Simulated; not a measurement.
# Ti2I2, RPBE: a self-consistent calculation at fixed positions

Program: an electronic-structure code (development build), plane waves with its own PAW datasets. The cell is a known structure type with other elements put in, at an estimated volume. It was generated, and needn't be a real material.

## Input

Lengths are in Å, energies in eV and positions fractional. Keys for the starting density, mixing and convergence are left out.

```yaml
crystal:
  lattice:
    - [3.023127, 6.046254, 3.023127]
    - [3.023127, 0.0, 3.023127]
    - [-3.023127, 0.0, 3.023127]
  atoms:
    - { symbol: Ti, position: [0.25, 0.25, 0.0] }
    - { symbol: Ti, position: [0.75, 0.25, 0.5] }
    - { symbol: I, position: [0.0, 0.0, 0.0] }
    - { symbol: I, position: [0.5, 0.0, 0.5] }
kpoints:
  mp_grid: { grid: [3, 5, 4], shift: [0.0, 0.0, 0.0] }
magnetization:
  spin_polarized: true
  magnetic_field: -155.31
scf:
  occupations: { method: tetrahedron }
hamiltonian:
  pseudopotentials: { kind: paw }
  xc: rpbe
basis:
  ecutwfc: 420
```

## Result

- Free energy: -20050.2301 eV per cell, -5012.5575 eV per atom (its zero depends on the PAW datasets)
- Valence electrons: 58
- k-points at the start of the run: 24
- Spin: collinear
- Total spin moment of the cell: about -4.5 μB

Electrons near each atom are the smooth valence density's integral over a sphere (radii in Å: Ti 1.40, I 1.40). The spheres may overlap, only waves up to 11 Å⁻¹ are summed, and the values aren't ionic charges. The spin moments are the program's own, from other spheres that don't overlap.

| Atom | Electrons | Spin moment, μB |
|---|---|---|
| Ti 1 | 11.06 | -1.54 |
| Ti 2 | 11.06 | -1.54 |
| I 3 | 15.34 | 0.00 |
| I 4 | 15.34 | 0.00 |

Long-wave Fourier components of the smooth valence density, as its integral over the cell times exp(-iG·r), in electrons:

| h k l | d, Å | Re | Im |
|---|---|---|---|
| 0 1 0 | 3.491 | 22.7 | -16.4 |
| 1 0 1 | 3.491 | 22.7 | -16.4 |
| 1 0 -1 | 3.491 | 22.7 | -16.4 |
| 2 1 0 | 3.491 | 22.7 | 16.4 |
| 1 1 1 | 3.023 | 5.50 | 0.00 |
| 1 1 -1 | 3.023 | 5.50 | 0.00 |
| 2 0 0 | 3.023 | 5.50 | 0.00 |
| 0 0 2 | 2.138 | 24.8 | 0.00 |
| 1 -1 1 | 2.138 | 24.9 | 0.00 |
| 1 -1 -1 | 2.138 | 24.9 | 0.00 |
| 2 2 0 | 2.138 | 24.9 | 0.00 |
| 3 1 1 | 2.138 | 24.8 | 0.00 |
| 3 1 -1 | 2.138 | 24.8 | 0.00 |
| 0 1 -2 | 1.823 | 11.3 | -8.65 |

This state isn't known to be the ground state.
